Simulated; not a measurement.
# Na7Co2F6Cd, a composed functional: a self-consistent calculation at fixed positions

Program: an electronic-structure code (development build), plane waves with its own PAW datasets. The cell is a crystal's, with a point defect. It was generated, and needn't be a real material.

## Input

Lengths are in Å, energies in eV and positions fractional. Keys for the starting density, mixing and convergence are left out.

```yaml
crystal:
  lattice:
    - [8.452176, -0.00019, 0.000339]
    - [-2.338754, 6.01993, 0.000679]
    - [0.001313, -2.964841, 5.188887]
  atoms:
    - { symbol: Na, position: [0.297935, 0.805526, 0.697287] }
    - { symbol: Na, position: [0.099283, 0.656763, 0.166731] }
    - { symbol: Na, position: [0.188848, 0.251619, 0.629615] }
    - { symbol: Co, position: [0.005451, 0.965889, 0.987838] }
    - { symbol: F, position: [0.867056, 0.630288, 0.951104] }
    - { symbol: F, position: [0.546642, 0.929131, 0.551475] }
    - { symbol: F, position: [0.077429, 0.316494, 0.275118] }
    - { symbol: Na, position: [0.814498, 0.836298, 0.437949] }
    - { symbol: Na, position: [0.582043, 0.644198, 0.763107] }
    - { symbol: Na, position: [0.363357, 0.435548, 0.184452] }
    - { symbol: Cd, position: [0.689854, 0.250864, 0.939962] }
    - { symbol: F, position: [0.334484, 0.653561, 0.984279] }
    - { symbol: F, position: [0.06892, 0.938337, 0.679354] }
    - { symbol: F, position: [0.582252, 0.299364, 0.301506] }
    - { symbol: Na, position: [0.881404, 0.460008, 0.556422] }
    - { symbol: Co, position: [0.483023, 0.986929, 0.272851] }
kpoints:
  mp_grid: { grid: [3, 4, 4], shift: [0.0, 0.0, 0.0] }
magnetization:
  spin_polarized: false
scf:
  occupations: { method: gaussian, width: 0.0167 }
  lower_state_search: "off"
hamiltonian:
  pseudopotentials: { kind: paw }
  xc: { exchange: { pbe: 0.28, rpw86: 0.72 }, correlation: lyp }
total_charge: 2
basis:
  ecutwfc: 420
```

## Result

- Free energy: -33936.1655 eV per cell, -2121.0103 eV per atom (its zero depends on the PAW datasets)
- Energy extrapolated to zero smearing: -33936.1631 eV per cell
- Valence electrons: 157
- k-points at the start of the run: 26
- Spin: not polarised

Electrons near each atom are the smooth valence density's integral over a sphere (radii in Å: Na 1.40, Co 1.39, F 0.96, Cd 1.40). The spheres may overlap, only waves up to 11 Å⁻¹ are summed, and the values aren't ionic charges.

| Atom | Electrons |
|---|---|
| Na 1 | 8.27 |
| Na 2 | 8.33 |
| Na 3 | 8.37 |
| Co 4 | 16.71 |
| F 5 | 6.69 |
| F 6 | 6.68 |
| F 7 | 6.66 |
| Na 8 | 8.23 |
| Na 9 | 8.21 |
| Na 10 | 8.27 |
| Cd 11 | 18.69 |
| F 12 | 6.70 |
| F 13 | 6.72 |
| F 14 | 6.71 |
| Na 15 | 8.33 |
| Co 16 | 16.83 |

Long-wave Fourier components of the smooth valence density, as its integral over the cell times exp(-iG·r), in electrons:

| h k l | d, Å | Re | Im |
|---|---|---|---|
| 1 0 0 | 7.715 | -1.74 | 4.05 |
| 1 -1 0 | 5.492 | -12.9 | -7.93 |
| 0 1 0 | 5.227 | 11.8 | 4.41 |
| 0 0 1 | 5.189 | 14.9 | -2.94 |
| 0 1 -1 | 5.187 | 5.46 | -2.85 |
| 1 -1 1 | 4.777 | 4.00 | 2.93 |
| 1 0 -1 | 4.777 | 13.9 | -6.94 |
| 2 -1 0 | 3.975 | 51.8 | -21.4 |
| 1 0 1 | 3.952 | 1.25 | 13.5 |
| 1 1 -1 | 3.950 | 17.5 | -4.38 |
| 2 0 0 | 3.858 | 17.4 | -9.92 |
| 1 1 0 | 3.685 | 8.35 | 4.55 |
| 2 -1 1 | 3.449 | 36.2 | -19.5 |
| 2 0 -1 | 3.448 | -5.01 | 18.9 |

This state isn't known to be the ground state.
